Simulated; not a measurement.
# Ba2Ti2O6, r2SCAN: a self-consistent calculation at fixed positions

Program: an electronic-structure code (development build), plane waves with its own PAW datasets. The cell matches entry 9014230 of the Crystallography Open Database, at 1.028 times its volume per atom.

## Input

Lengths are in Å, energies in eV and positions fractional. Keys for the starting density, mixing and convergence are left out.

```yaml
crystal:
  lattice:
    - [4.04014052, 0.0, 0.0]
    - [0.01128204, 4.04012034, 0.0]
    - [0.02256408, 0.02250353, 8.0802205]
  atoms:
    - { symbol: Ba, position: [0.0, 0.0, 0.0] }
    - { symbol: Ba, position: [0.0, 0.0, 0.5] }
    - { symbol: Ti, position: [0.488, 0.488, 0.244] }
    - { symbol: Ti, position: [0.488, 0.488, 0.744] }
    - { symbol: O, position: [0.5116, 0.5116, 0.00975] }
    - { symbol: O, position: [0.5116, 0.5116, 0.50975] }
    - { symbol: O, position: [0.0195, 0.5116, 0.2558] }
    - { symbol: O, position: [0.0195, 0.5116, 0.7558] }
    - { symbol: O, position: [0.5116, 0.0195, 0.2558] }
    - { symbol: O, position: [0.5116, 0.0195, 0.7558] }
kpoints:
  mp_grid: { grid: [5, 5, 3], shift: [0.0, 0.0, 0.5] }
magnetization:
  spin_polarized: false
scf:
  occupations: { method: fermi_dirac }
hamiltonian:
  pseudopotentials: { kind: paw }
  xc: r2scan
basis:
  ecutwfc: 500
```

## Result

- Free energy: -20367.6489 eV per cell, -2036.7649 eV per atom (its zero depends on the PAW datasets)
- Energy extrapolated to zero smearing: -20367.6489 eV per cell
- Valence electrons: 80
- k-points at the start of the run: 24
- Spin: not polarised

Electrons near each atom are the smooth valence density's integral over a sphere (radii in Å: Ba 1.40, Ti 1.40, O 0.95). The spheres may overlap, only waves up to 11 Å⁻¹ are summed, and the values aren't ionic charges.

| Atom | Electrons |
|---|---|
| Ba 1 | 7.42 |
| Ba 2 | 7.42 |
| Ti 3 | 11.71 |
| Ti 4 | 11.71 |
| O 5 | 5.73 |
| O 6 | 5.73 |
| O 7 | 5.73 |
| O 8 | 5.73 |
| O 9 | 5.73 |
| O 10 | 5.73 |

Long-wave Fourier components of the smooth valence density, as its integral over the cell times exp(-iG·r), in electrons:

| h k l | d, Å | Re | Im |
|---|---|---|---|
| 0 0 2 | 4.040 | -17.1 | -1.10 |
| 0 1 0 | 4.040 | -17.1 | -1.10 |
| 1 0 0 | 4.040 | -17.1 | -1.10 |
| 0 1 2 | 2.861 | 11.2 | 4.31 |
| 1 0 2 | 2.861 | 11.2 | 4.31 |
| 1 1 0 | 2.861 | 11.2 | 4.31 |
| 0 1 -2 | 2.853 | 11.1 | 0.00 |
| 1 0 -2 | 2.853 | 11.1 | 0.00 |
| 1 -1 0 | 2.853 | 11.1 | 0.00 |
| 1 1 2 | 2.339 | 14.0 | -8.59 |
| 1 -1 2 | 2.330 | 14.3 | -2.87 |
| 1 -1 -2 | 2.330 | 14.3 | 2.87 |
| 1 1 -2 | 2.330 | 14.3 | -2.87 |
| 0 0 4 | 2.020 | 29.7 | -1.91 |

This state isn't known to be the ground state.
